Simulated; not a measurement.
# Ge2Ce2Cu2, PBE: a self-consistent calculation at fixed positions

Program: an electronic-structure code (development build), plane waves with its own PAW datasets. The cell is strained, with displaced atoms. It was generated, and needn't be a real material.

## Input

Lengths are in Å, energies in eV and positions fractional. Keys for the starting density, mixing and convergence are left out.

```yaml
crystal:
  lattice:
    - [2.080684, 3.697008, 0.030882]
    - [-2.352618, 3.854009, 0.004495]
    - [0.048515, 0.037552, 7.595257]
  atoms:
    - { symbol: Ge, position: [0.346786, 0.32388, 0.248145] }
    - { symbol: Ge, position: [0.65997, 0.673388, 0.750727] }
    - { symbol: Ce, position: [0.999989, 0.992502, 0.007159] }
    - { symbol: Ce, position: [0.003528, 0.001544, 0.499705] }
    - { symbol: Cu, position: [0.336828, 0.335172, 0.741417] }
    - { symbol: Cu, position: [0.664047, 0.67208, 0.255051] }
kpoints:
  mp_grid: { grid: [5, 5, 3], shift: [0.5, 0.0, 0.0] }
magnetization:
  spin_polarized: false
scf:
  occupations: { method: fermi_dirac }
  lower_state_search: "off"
hamiltonian:
  pseudopotentials: { kind: paw }
  xc: pbe
basis:
  ecutwfc: 420
```

## Result

- Free energy: -34994.9033 eV per cell, -5832.4839 eV per atom (its zero depends on the PAW datasets)
- Energy extrapolated to zero smearing: -34994.6613 eV per cell
- Valence electrons: 90
- k-points at the start of the run: 38
- Spin: not polarised

Electrons near each atom are the smooth valence density's integral over a sphere (radii in Å: Ge 1.40, Ce 1.40, Cu 1.40). The spheres may overlap, only waves up to 11 Å⁻¹ are summed, and the values aren't ionic charges.

| Atom | Electrons |
|---|---|
| Ge 1 | 13.07 |
| Ge 2 | 13.04 |
| Ce 3 | 9.33 |
| Ce 4 | 9.34 |
| Cu 5 | 18.55 |
| Cu 6 | 18.57 |

Long-wave Fourier components of the smooth valence density, as its integral over the cell times exp(-iG·r), in electrons:

| h k l | d, Å | Re | Im |
|---|---|---|---|
| 0 0 1 | 7.595 | -1.35 | -0.49 |
| 0 1 0 | 3.940 | -12.7 | 0.52 |
| 0 0 2 | 3.797 | -40.9 | -1.43 |
| 1 1 0 | 3.768 | -13.8 | 0.64 |
| 1 0 0 | 3.702 | -16.0 | 0.16 |
| 0 1 -1 | 3.506 | -7.64 | 1.59 |
| 0 1 1 | 3.489 | 8.77 | -0.50 |
| 1 1 1 | 3.389 | -7.95 | 0.39 |
| 1 1 -1 | 3.362 | 9.05 | -0.01 |
| 1 0 1 | 3.349 | 9.49 | 0.40 |
| 1 0 -1 | 3.307 | -8.35 | 0.30 |
| 0 1 -2 | 2.743 | 31.9 | -0.22 |
| 0 1 2 | 2.726 | 27.1 | -0.07 |
| 1 1 2 | 2.689 | 32.0 | -0.38 |

This state isn't known to be the ground state.
